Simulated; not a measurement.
# Au2Ca2Bi2, r2SCAN: a self-consistent calculation at fixed positions

Program: an electronic-structure code (development build), plane waves with its own PAW datasets. The cell is a crystal's, with a point defect. It was generated, and needn't be a real material.

## Input

Lengths are in Å, energies in eV and positions fractional. Keys for the starting density, mixing and convergence are left out.

```yaml
crystal:
  lattice:
    - [-3.326335, 0.048812, 3.293603]
    - [3.4159, 0.075159, 3.383167]
    - [0.026347, 6.740448, 0.12397]
  atoms:
    - { symbol: Au, position: [0.035597, 0.014897, 0.994829] }
    - { symbol: Ca, position: [0.492121, 0.523881, 0.496412] }
    - { symbol: Ca, position: [0.995341, 0.51281, 0.239286] }
    - { symbol: Au, position: [0.505168, 0.063787, 0.80234] }
    - { symbol: Bi, position: [0.970575, 0.947552, 0.552337] }
    - { symbol: Bi, position: [0.565216, 0.478581, 0.982865] }
kpoints:
  mp_grid: { grid: [4, 4, 3], shift: [0.5, 0.0, 0.0] }
magnetization:
  spin_polarized: false
scf:
  occupations: { method: gaussian, width: 0.0208 }
  lower_state_search: "off"
hamiltonian:
  pseudopotentials: { kind: paw }
  xc: r2scan
basis:
  ecutwfc: 500
```

## Result

- Free energy: -54791.9753 eV per cell, -9131.9959 eV per atom (its zero depends on the PAW datasets)
- Energy extrapolated to zero smearing: -54791.9752 eV per cell
- Valence electrons: 88
- k-points at the start of the run: 24
- Spin: not polarised

Electrons near each atom are the smooth valence density's integral over a sphere (radii in Å: Au 1.40, Ca 1.40, Bi 1.40). The spheres may overlap, only waves up to 11 Å⁻¹ are summed, and the values aren't ionic charges.

| Atom | Electrons |
|---|---|
| Au 1 | 17.93 |
| Ca 2 | 8.51 |
| Ca 3 | 8.73 |
| Au 4 | 18.19 |
| Bi 5 | 13.01 |
| Bi 6 | 13.19 |

Long-wave Fourier components of the smooth valence density, as the integral over the cell of the density times exp(-iG·r), in electrons:

| h k l | d, Å | Re | Im |
|---|---|---|---|
| 0 0 1 | 6.737 | 15.4 | 13.6 |
| 0 1 0 | 4.806 | 14.4 | -3.63 |
| 1 0 0 | 4.680 | 0.54 | 3.49 |
| 0 1 1 | 3.972 | 10.5 | 13.2 |
| 1 0 1 | 3.882 | -3.22 | -17.8 |
| 0 1 -1 | 3.855 | 0.58 | -29.8 |
| 1 0 -1 | 3.807 | -0.89 | 16.7 |
| 1 -1 0 | 3.370 | 17.1 | -11.7 |
| 0 0 2 | 3.368 | 18.5 | 4.37 |
| 1 1 0 | 3.336 | 16.6 | 3.00 |
| 1 1 1 | 3.034 | -2.45 | -8.70 |
| 1 -1 -1 | 3.023 | -2.69 | -5.72 |
| 1 -1 1 | 3.006 | 5.87 | -8.39 |
| 1 1 -1 | 2.947 | 8.08 | -5.97 |

This state isn't known to be the ground state.
